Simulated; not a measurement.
# In2Ge4Nd4, PBE: a self-consistent calculation at fixed positions

Program: an electronic-structure code (development build), plane waves with its own PAW datasets. The cell is a known structure type with other elements put in, at an estimated volume. It was generated, and needn't be a real material.

## Input

Lengths are in Å, energies in eV and positions fractional. Keys for the starting density, mixing and convergence are left out.

```yaml
crystal:
  lattice:
    - [7.55501706, 0.0, 0.0]
    - [0.0, 7.55501706, 0.0]
    - [0.0, 0.0, 4.36018393]
  atoms:
    - { symbol: In, position: [0.0, 0.0, 0.0] }
    - { symbol: In, position: [0.5, 0.5, 0.0] }
    - { symbol: Ge, position: [0.38147, 0.88147, 0.0] }
    - { symbol: Ge, position: [0.11853, 0.38147, 0.0] }
    - { symbol: Ge, position: [0.61853, 0.11853, 0.0] }
    - { symbol: Ge, position: [0.88147, 0.61853, 0.0] }
    - { symbol: Nd, position: [0.17917, 0.67917, 0.5], spin: 3.0 }
    - { symbol: Nd, position: [0.32083, 0.17917, 0.5], spin: -3.0 }
    - { symbol: Nd, position: [0.82083, 0.32083, 0.5], spin: 3.0 }
    - { symbol: Nd, position: [0.67917, 0.82083, 0.5], spin: -3.0 }
kpoints:
  mp_grid: { grid: [3, 3, 4], shift: [0.0, 0.0, 0.0] }
magnetization:
  spin_polarized: true
scf:
  occupations: { method: fermi_dirac }
hamiltonian:
  pseudopotentials: { kind: paw }
  xc: pbe
basis:
  ecutwfc: 420
```

## Result

- Free energy: -57706.6739 eV per cell, -5770.6674 eV per atom (its zero depends on the PAW datasets)
- Energy extrapolated to zero smearing: -57706.4280 eV per cell
- Valence electrons: 138
- k-points at the start of the run: 19 (the crystal's symmetry wasn't imposed)
- Spin: collinear
- Total spin moment of the cell: about 0.0 μB

Electrons near each atom are the smooth valence density's integral over a sphere (radii in Å: In 1.40, Ge 1.40, Nd 1.40). The spheres may overlap, only waves up to 11 Å⁻¹ are summed, and the values aren't ionic charges. The spin moments are the program's own, from other spheres that don't overlap.

| Atom | Electrons | Spin moment, μB |
|---|---|---|
| In 1 | 11.45 | 0.01 |
| In 2 | 11.45 | -0.01 |
| Ge 3 | 13.04 | 0.00 |
| Ge 4 | 13.03 | 0.00 |
| Ge 5 | 13.04 | 0.00 |
| Ge 6 | 13.03 | 0.00 |
| Nd 7 | 11.58 | 3.28 |
| Nd 8 | 11.58 | -3.28 |
| Nd 9 | 11.58 | 3.28 |
| Nd 10 | 11.58 | -3.28 |

Long-wave Fourier components of the smooth valence density, as its integral over the cell times exp(-iG·r), in electrons:

| h k l | d, Å | Re | Im |
|---|---|---|---|
| 1 1 0 | 5.342 | -13.1 | 0.00 |
| 1 -1 0 | 5.342 | -13.1 | 0.00 |
| 0 0 1 | 4.360 | 27.9 | 0.00 |
| 0 2 0 | 3.777 | 0.48 | 0.00 |
| 2 0 0 | 3.777 | 0.47 | 0.00 |
| 1 2 0 | 3.379 | 7.03 | 0.00 |
| 1 -2 0 | 3.379 | -7.03 | 0.00 |
| 2 1 0 | 3.379 | -7.01 | 0.00 |
| 2 -1 0 | 3.379 | 7.01 | 0.00 |
| 1 1 1 | 3.378 | -0.09 | 0.00 |
| 1 1 -1 | 3.378 | -0.09 | 0.00 |
| 1 -1 1 | 3.378 | -0.09 | 0.00 |
| 1 -1 -1 | 3.378 | -0.09 | 0.00 |
| 0 2 1 | 2.855 | 32.9 | 0.00 |

This state isn't known to be the ground state. An open f shell has many self-consistent states, and a run often ends in a higher one.
